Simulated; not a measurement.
# Cr2O2Br2, ωPBEh: a self-consistent calculation at fixed positions

Program: an electronic-structure code (development build), plane waves with its own PAW datasets. The cell is strained, with displaced atoms. It was generated, and needn't be a real material.

## Input

Lengths are in Å, energies in eV and positions fractional. Keys for the starting density, mixing and convergence are left out.

```yaml
crystal:
  lattice:
    - [3.964424, 0.028974, -0.14491]
    - [0.024242, 3.273408, 0.022477]
    - [-0.313603, 0.058139, 8.27276]
  atoms:
    - { symbol: Cr, position: [0.225752, 0.25809, 0.094474], spin: 3.0 }
    - { symbol: Cr, position: [0.737428, 0.755208, 0.894734], spin: -3.0 }
    - { symbol: O, position: [0.27034, 0.730635, 0.954242], spin: 0.0 }
    - { symbol: O, position: [0.764888, 0.21367, 0.035805], spin: 0.0 }
    - { symbol: Br, position: [0.251725, 0.736434, 0.330177], spin: 0.0 }
    - { symbol: Br, position: [0.771801, 0.226998, 0.688218], spin: 0.0 }
kpoints:
  mp_grid: { grid: [5, 6, 2], shift: [0, 0, 0] }
magnetization:
  spin_polarized: true
scf:
  occupations: { method: fermi_dirac }
hamiltonian:
  pseudopotentials: { kind: paw }
  xc: wpbeh
basis:
  ecutwfc: 420
```

## Result

- Free energy: -13463.6862 eV per cell, -2243.9477 eV per atom (its zero depends on the PAW datasets)
- Energy extrapolated to zero smearing: -13463.6862 eV per cell
- Valence electrons: 54
- k-points at the start of the run: 32
- Spin: collinear
- Total spin moment of the cell: about 0.0 μB

Electrons near each atom are the smooth valence density's integral over a sphere (radii in Å: Cr 1.40, O 0.95, Br 1.40). The spheres may overlap, only waves up to 11 Å⁻¹ are summed, and the values aren't ionic charges. The spin moments are the program's own, from other spheres that don't overlap.

| Atom | Electrons | Spin moment, μB |
|---|---|---|
| Cr 1 | 13.67 | 2.36 |
| Cr 2 | 13.82 | -2.38 |
| O 3 | 5.78 | 0.00 |
| O 4 | 5.81 | 0.01 |
| Br 5 | 6.13 | -0.03 |
| Br 6 | 6.25 | 0.01 |

Long-wave Fourier components of the smooth valence density, as its integral over the cell times exp(-iG·r), in electrons:

| h k l | d, Å | Re | Im |
|---|---|---|---|
| 0 0 1 | 8.255 | 26.9 | 1.35 |
| 0 0 2 | 4.128 | 10.2 | 1.73 |
| 1 0 0 | 3.956 | 1.15 | 0.10 |
| 1 0 -1 | 3.676 | 16.8 | 1.34 |
| 1 0 1 | 3.468 | -15.3 | -0.98 |
| 0 1 0 | 3.273 | 0.54 | 0.12 |
| 0 1 1 | 3.058 | -7.60 | 0.03 |
| 0 1 -1 | 3.027 | 8.18 | -1.34 |
| 1 0 -2 | 2.969 | 8.75 | 1.42 |
| 1 0 2 | 2.755 | -8.78 | -3.84 |
| 0 0 3 | 2.752 | 5.33 | -0.79 |
| 0 1 2 | 2.583 | -22.6 | -1.28 |
| 0 1 -2 | 2.546 | 22.7 | -0.54 |
| 1 1 0 | 2.541 | -4.58 | -0.53 |

This state isn't known to be the ground state. A hybrid can settle in a wrong state on a partly filled d or f shell, so these values are doubtful.
